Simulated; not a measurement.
# Ce6C3B2Br3, r2SCAN +U: a self-consistent calculation at fixed positions

Program: an electronic-structure code (development build), plane waves with its own PAW datasets. The cell is disordered. It was generated, and needn't be a real material.

## Input

Lengths are in Å, energies in eV and positions fractional. Keys for the starting density, mixing and convergence are left out.

```yaml
crystal:
  lattice:
    - [7.232685, 1.478003, 0.287456]
    - [0.907332, 7.266191, -0.672563]
    - [-1.457266, -0.565497, 6.832221]
  atoms:
    - { symbol: Ce, position: [0.766219, 0.429827, 0.695745] }
    - { symbol: Ce, position: [0.771061, 0.887445, 0.007635] }
    - { symbol: Ce, position: [0.932898, 0.72963, 0.474146] }
    - { symbol: Ce, position: [0.206365, 0.240889, 0.340258] }
    - { symbol: C, position: [0.156759, 0.38177, 0.751871] }
    - { symbol: B, position: [0.082487, 0.464851, 0.030693] }
    - { symbol: B, position: [0.136761, 0.66824, 0.89974] }
    - { symbol: Br, position: [0.335414, 0.538449, 0.659849] }
    - { symbol: Br, position: [0.493373, 0.054477, 0.667574] }
    - { symbol: Br, position: [0.644723, 0.112296, 0.400058] }
    - { symbol: Ce, position: [0.154665, 0.029431, 0.839558] }
    - { symbol: Ce, position: [0.697108, 0.399112, 0.17396] }
    - { symbol: C, position: [0.396819, 0.288749, 0.929136] }
    - { symbol: C, position: [0.214348, 0.881539, 0.414944] }
kpoints:
  mp_grid: { grid: [3, 3, 3], shift: [0.5, 0.5, 0.5] }
magnetization:
  spin_polarized: false
scf:
  occupations: { method: gaussian, width: 0.0165 }
hamiltonian:
  pseudopotentials: { kind: paw }
  xc: r2scan
  hubbard:
    projectors: all-electron-ortho-atomic
    sites: [{ species: Ce, l: f, u_eff: 5.99 }]
basis:
  ecutwfc: 500
```

## Result

- Free energy: -48960.4487 eV per cell, -3497.1749 eV per atom (its zero depends on the PAW datasets)
- Energy extrapolated to zero smearing: -48960.4468 eV per cell
- Valence electrons: 111
- k-points at the start of the run: 14
- Spin: not polarised

Electrons near each atom are the smooth valence density's integral over a sphere (radii in Å: Ce 1.40, C 1.06, B 1.15, Br 1.40). The spheres may overlap, only waves up to 11 Å⁻¹ are summed, and the values aren't ionic charges.

| Atom | Electrons |
|---|---|
| Ce 1 | 9.33 |
| Ce 2 | 9.28 |
| Ce 3 | 9.32 |
| Ce 4 | 9.26 |
| C 5 | 3.48 |
| B 6 | 2.37 |
| B 7 | 2.41 |
| Br 8 | 6.26 |
| Br 9 | 6.29 |
| Br 10 | 6.34 |
| Ce 11 | 9.25 |
| Ce 12 | 9.28 |
| C 13 | 3.30 |
| C 14 | 3.18 |

Eigenvalues of the Hubbard occupation matrices (for one spin):

- Ce 1 4f: 0.00 0.00 0.00 0.01 0.01 0.01 0.49
- Ce 2 4f: 0.00 0.00 0.00 0.00 0.00 0.01 0.52
- Ce 3 4f: 0.00 0.00 0.00 0.01 0.01 0.01 0.48
- Ce 4 4f: 0.00 0.00 0.01 0.01 0.01 0.01 0.47
- Ce 11 4f: 0.00 0.00 0.00 0.00 0.01 0.01 0.47
- Ce 12 4f: 0.00 0.00 0.00 0.00 0.00 0.01 0.51

Long-wave Fourier components of the smooth valence density, as its integral over the cell times exp(-iG·r), in electrons:

| h k l | d, Å | Re | Im |
|---|---|---|---|
| 1 0 0 | 6.953 | 7.70 | 2.33 |
| 0 1 0 | 6.903 | -0.71 | -11.5 |
| 0 0 1 | 6.817 | -4.67 | 9.35 |
| 1 1 0 | 5.813 | -8.47 | 6.40 |
| 0 1 -1 | 5.252 | 4.97 | 0.10 |
| 1 0 -1 | 5.217 | -8.09 | 4.17 |
| 1 1 -1 | 5.038 | -0.02 | -3.01 |
| 1 0 1 | 4.580 | 7.56 | 3.68 |
| 0 1 1 | 4.529 | -1.06 | -2.61 |
| 1 -1 0 | 4.313 | 3.91 | -15.9 |
| 1 1 1 | 3.990 | 4.47 | -0.74 |
| 1 -1 1 | 3.664 | 6.54 | 3.77 |
| 1 -1 -1 | 3.626 | 7.07 | 6.83 |
| 2 1 0 | 3.545 | -6.85 | 1.26 |

This state isn't known to be the ground state.
